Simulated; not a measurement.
# Mg6Bi2Te2, PBE: a self-consistent calculation at fixed positions

Program: an electronic-structure code (development build), plane waves with its own PAW datasets. The cell is a known structure type with other elements put in, then strained and with its atoms displaced. It was generated, and needn't be a real material.

## Input

Lengths are in Å, energies in eV and positions fractional. Keys for the starting density, mixing and convergence are left out.

```yaml
crystal:
  lattice:
    - [6.564208, 0.14964, -0.032459]
    - [-3.152511, 5.631655, -0.01143]
    - [-0.11731, -3.834732, 6.430815]
  atoms:
    - { symbol: Mg, position: [0.525291, 0.445104, 0.787086] }
    - { symbol: Mg, position: [0.301692, 0.871791, 0.794067] }
    - { symbol: Mg, position: [0.93886, 0.228558, 0.758494] }
    - { symbol: Mg, position: [0.47463, 0.509617, 0.217285] }
    - { symbol: Mg, position: [0.69975, 0.140817, 0.227124] }
    - { symbol: Mg, position: [0.042444, 0.751127, 0.219973] }
    - { symbol: Bi, position: [0.341617, 0.690287, 0.02593] }
    - { symbol: Bi, position: [0.666673, 0.295123, 0.998051] }
    - { symbol: Te, position: [0.121702, 0.236184, 0.423341] }
    - { symbol: Te, position: [0.874641, 0.733716, 0.630533] }
kpoints:
  mp_grid: { grid: [3, 4, 3], shift: [0.0, 0.5, 0.5] }
magnetization:
  spin_polarized: false
scf:
  occupations: { method: fermi_dirac }
  lower_state_search: "off"
hamiltonian:
  pseudopotentials: { kind: paw }
  xc: pbe
basis:
  ecutwfc: 420
```

## Result

- Free energy: -50291.1619 eV per cell, -5029.1162 eV per atom (its zero depends on the PAW datasets)
- Energy extrapolated to zero smearing: -50291.0801 eV per cell
- Valence electrons: 122
- k-points at the start of the run: 18
- Spin: not polarised

Electrons near each atom are the smooth valence density's integral over a sphere (radii in Å: Mg 1.40, Bi 1.40, Te 1.40). The spheres may overlap, only waves up to 11 Å⁻¹ are summed, and the values aren't ionic charges.

| Atom | Electrons |
|---|---|
| Mg 1 | 9.15 |
| Mg 2 | 9.39 |
| Mg 3 | 9.13 |
| Mg 4 | 9.15 |
| Mg 5 | 9.38 |
| Mg 6 | 9.27 |
| Bi 7 | 13.50 |
| Bi 8 | 13.62 |
| Te 9 | 14.27 |
| Te 10 | 14.25 |

Long-wave Fourier components of the smooth valence density, as its integral over the cell times exp(-iG·r), in electrons:

| h k l | d, Å | Re | Im |
|---|---|---|---|
| 0 0 1 | 6.412 | 13.4 | 1.69 |
| 1 0 0 | 5.534 | 0.20 | 1.54 |
| 0 1 -1 | 5.481 | -2.97 | 2.46 |
| 1 -1 0 | 5.362 | -1.20 | -3.25 |
| 1 0 -1 | 4.996 | -24.6 | -2.33 |
| 0 1 0 | 4.885 | -11.6 | -3.05 |
| 1 -1 1 | 4.817 | -20.0 | 0.12 |
| 0 1 -2 | 3.693 | -25.8 | -8.84 |
| 1 0 1 | 3.679 | -28.7 | 3.36 |
| 1 -1 -1 | 3.648 | -31.9 | -3.61 |
| 1 1 -1 | 3.356 | 17.4 | 6.91 |
| 2 -1 0 | 3.279 | 15.7 | -1.78 |
| 1 -2 1 | 3.226 | 17.2 | -7.04 |
| 1 0 -2 | 3.226 | -15.3 | -3.01 |

This state isn't known to be the ground state.
